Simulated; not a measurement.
# Te8Cu4Fe4, a composed functional: a self-consistent calculation at fixed positions

Program: an electronic-structure code (development build), plane waves with its own PAW datasets. The cell is a known structure type with other elements put in, at an estimated volume. It was generated, and needn't be a real material.

## Input

Lengths are in Å, energies in eV and positions fractional. Keys for the starting density, mixing and convergence are left out.

```yaml
crystal:
  lattice:
    - [7.2965314, 0.0, 0.0]
    - [0.0, 6.31931656, 0.0]
    - [-0.32564736, 0.0, 8.00352227]
  atoms:
    - { symbol: Te, position: [0.318, 0.2428, 0.25264] }
    - { symbol: Te, position: [0.682, 0.7428, 0.24736] }
    - { symbol: Te, position: [0.682, 0.7572, 0.74736] }
    - { symbol: Te, position: [0.318, 0.2572, 0.75264] }
    - { symbol: Te, position: [0.2309, 0.7516, 0.9708] }
    - { symbol: Te, position: [0.7691, 0.2516, 0.5292] }
    - { symbol: Te, position: [0.7691, 0.2484, 0.0292] }
    - { symbol: Te, position: [0.2309, 0.7484, 0.4708] }
    - { symbol: Cu, position: [0.0187, 0.5217, 0.1963] }
    - { symbol: Cu, position: [0.9813, 0.0217, 0.3037] }
    - { symbol: Cu, position: [0.9813, 0.4783, 0.8037] }
    - { symbol: Cu, position: [0.0187, 0.9783, 0.6963] }
    - { symbol: Fe, position: [0.1108, 0.3534, 0.4955] }
    - { symbol: Fe, position: [0.8892, 0.8534, 0.0045] }
    - { symbol: Fe, position: [0.8892, 0.6466, 0.5045] }
    - { symbol: Fe, position: [0.1108, 0.1466, 0.9955] }
kpoints:
  mp_grid: { grid: [3, 3, 3], shift: [0.0, 0.0, 0.5] }
magnetization:
  spin_polarized: false
scf:
  occupations: { method: fermi_dirac, width: 0.0426 }
  lower_state_search: "off"
hamiltonian:
  pseudopotentials: { kind: paw }
  xc:
    exchange: { pbe: { weight: 1.0, kappa: 1.211, mu: 0.203 } }
    correlation: lda
basis:
  ecutwfc: 420
```

## Result

- Free energy: -100868.2418 eV per cell, -6304.2651 eV per atom (its zero depends on the PAW datasets)
- Energy extrapolated to zero smearing: -100868.1872 eV per cell
- Valence electrons: 268
- k-points at the start of the run: 10
- Spin: not polarised

Electrons near each atom are the smooth valence density's integral over a sphere (radii in Å: Te 1.40, Cu 1.40, Fe 1.40). The spheres may overlap, only waves up to 11 Å⁻¹ are summed, and the values aren't ionic charges.

| Atom | Electrons |
|---|---|
| Te 1 | 14.09 |
| Te 2 | 14.09 |
| Te 3 | 14.09 |
| Te 4 | 14.09 |
| Te 5 | 14.10 |
| Te 6 | 14.10 |
| Te 7 | 14.10 |
| Te 8 | 14.10 |
| Cu 9 | 18.40 |
| Cu 10 | 18.40 |
| Cu 11 | 18.40 |
| Cu 12 | 18.40 |
| Fe 13 | 15.75 |
| Fe 14 | 15.75 |
| Fe 15 | 15.75 |
| Fe 16 | 15.75 |

Long-wave Fourier components of the smooth valence density, as its integral over the cell times exp(-iG·r), in electrons:

| h k l | d, Å | Re | Im |
|---|---|---|---|
| 1 0 0 | 7.290 | 101 | 0.00 |
| 0 1 1 | 4.960 | 12.0 | 0.00 |
| 0 1 -1 | 4.960 | 12.0 | 0.00 |
| 1 1 0 | 4.775 | -23.0 | 0.00 |
| 1 -1 0 | 4.775 | 23.0 | 0.00 |
| 1 1 -1 | 4.150 | -2.38 | 0.00 |
| 1 -1 -1 | 4.150 | -2.38 | 0.00 |
| 1 1 1 | 4.053 | 9.25 | 0.00 |
| 1 -1 1 | 4.053 | 9.25 | 0.00 |
| 0 0 2 | 4.002 | -1.22 | 0.00 |
| 2 0 0 | 3.645 | -0.90 | 0.00 |
| 1 0 -2 | 3.570 | -1.20 | 0.00 |
| 1 0 2 | 3.449 | 25.4 | 0.00 |
| 0 1 2 | 3.381 | -6.01 | 0.00 |

This state isn't known to be the ground state.
